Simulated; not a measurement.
# Li4Mn2Si2O8, PBE: a self-consistent calculation at fixed positions

Program: an electronic-structure code (development build), plane waves with its own PAW datasets. The cell is a slab in vacuum. It was generated, and needn't be a real material.

## Input

Lengths are in Å, energies in eV and positions fractional. Keys for the starting density, mixing and convergence are left out.

```yaml
crystal:
  lattice:
    - [5.310548, 0.0, 0.0]
    - [0.219077, -5.056757, 0.0]
    - [0.0, 0.0, 15.930611]
  atoms:
    - { symbol: Li, position: [0.003802, 0.840145, 0.060108] }
    - { symbol: Li, position: [0.505427, 0.175248, 0.060944] }
    - { symbol: Li, position: [0.034874, 0.875679, 0.265594] }
    - { symbol: Li, position: [0.527837, 0.205422, 0.26565] }
    - { symbol: Mn, position: [0.041994, 0.385721, 0.367624] }
    - { symbol: Mn, position: [0.512532, 0.685944, 0.16071] }
    - { symbol: Si, position: [0.00052, 0.343825, 0.164124] }
    - { symbol: Si, position: [0.532285, 0.727648, 0.370404] }
    - { symbol: O, position: [0.198969, 0.734642, 0.369464] }
    - { symbol: O, position: [0.676202, 0.330814, 0.163651] }
    - { symbol: O, position: [0.629904, 0.445336, 0.368207] }
    - { symbol: O, position: [0.103017, 0.635536, 0.162424] }
    - { symbol: O, position: [0.109922, 0.19645, 0.076826] }
    - { symbol: O, position: [0.604839, 0.824214, 0.04331] }
    - { symbol: O, position: [0.124448, 0.214613, 0.248844] }
    - { symbol: O, position: [0.637832, 0.864183, 0.283167] }
kpoints:
  mp_grid: { grid: [4, 4, 1], shift: [0.0, 0.5, 0.0] }
magnetization:
  spin_polarized: false
scf:
  occupations: { method: fermi_dirac }
  lower_state_search: "off"
hamiltonian:
  pseudopotentials: { kind: paw }
  xc: pbe
basis:
  ecutwfc: 420
```

## Result

- Free energy: -14430.3323 eV per cell, -901.8958 eV per atom (its zero depends on the PAW datasets)
- Energy extrapolated to zero smearing: -14430.0117 eV per cell
- Valence electrons: 98
- k-points at the start of the run: 8
- Spin: not polarised

Electrons near each atom are the smooth valence density's integral over a sphere (radii in Å: Li 1.40, Mn 1.40, Si 1.40, O 0.95). The spheres may overlap, only waves up to 11 Å⁻¹ are summed, and the values aren't ionic charges.

| Atom | Electrons |
|---|---|
| Li 1 | 3.10 |
| Li 2 | 3.21 |
| Li 3 | 3.62 |
| Li 4 | 3.64 |
| Mn 5 | 14.11 |
| Mn 6 | 14.24 |
| Si 7 | 6.91 |
| Si 8 | 6.12 |
| O 9 | 5.67 |
| O 10 | 5.76 |
| O 11 | 5.85 |
| O 12 | 5.82 |
| O 13 | 5.74 |
| O 14 | 5.47 |
| O 15 | 5.82 |
| O 16 | 5.76 |

Long-wave Fourier components of the smooth valence density, as its integral over the cell times exp(-iG·r), in electrons:

| h k l | d, Å | Re | Im |
|---|---|---|---|
| 0 0 1 | 15.931 | 10.1 | -72.4 |
| 0 0 2 | 7.965 | -19.5 | -5.26 |
| 0 0 3 | 5.310 | 5.63 | -18.0 |
| 1 0 0 | 5.306 | -0.24 | -1.39 |
| 0 1 0 | 5.057 | -14.4 | 4.48 |
| 1 0 1 | 5.034 | -10.8 | 3.26 |
| 1 0 -1 | 5.034 | -8.10 | 3.39 |
| 0 1 1 | 4.820 | 11.8 | 18.2 |
| 0 1 -1 | 4.820 | 6.33 | -6.94 |
| 1 0 2 | 4.416 | 4.07 | 12.8 |
| 1 0 -2 | 4.416 | -2.50 | -12.6 |
| 0 1 2 | 4.269 | 12.1 | -6.77 |
| 0 1 -2 | 4.269 | -2.40 | 6.53 |
| 0 0 4 | 3.983 | -24.5 | -4.12 |

This state isn't known to be the ground state.
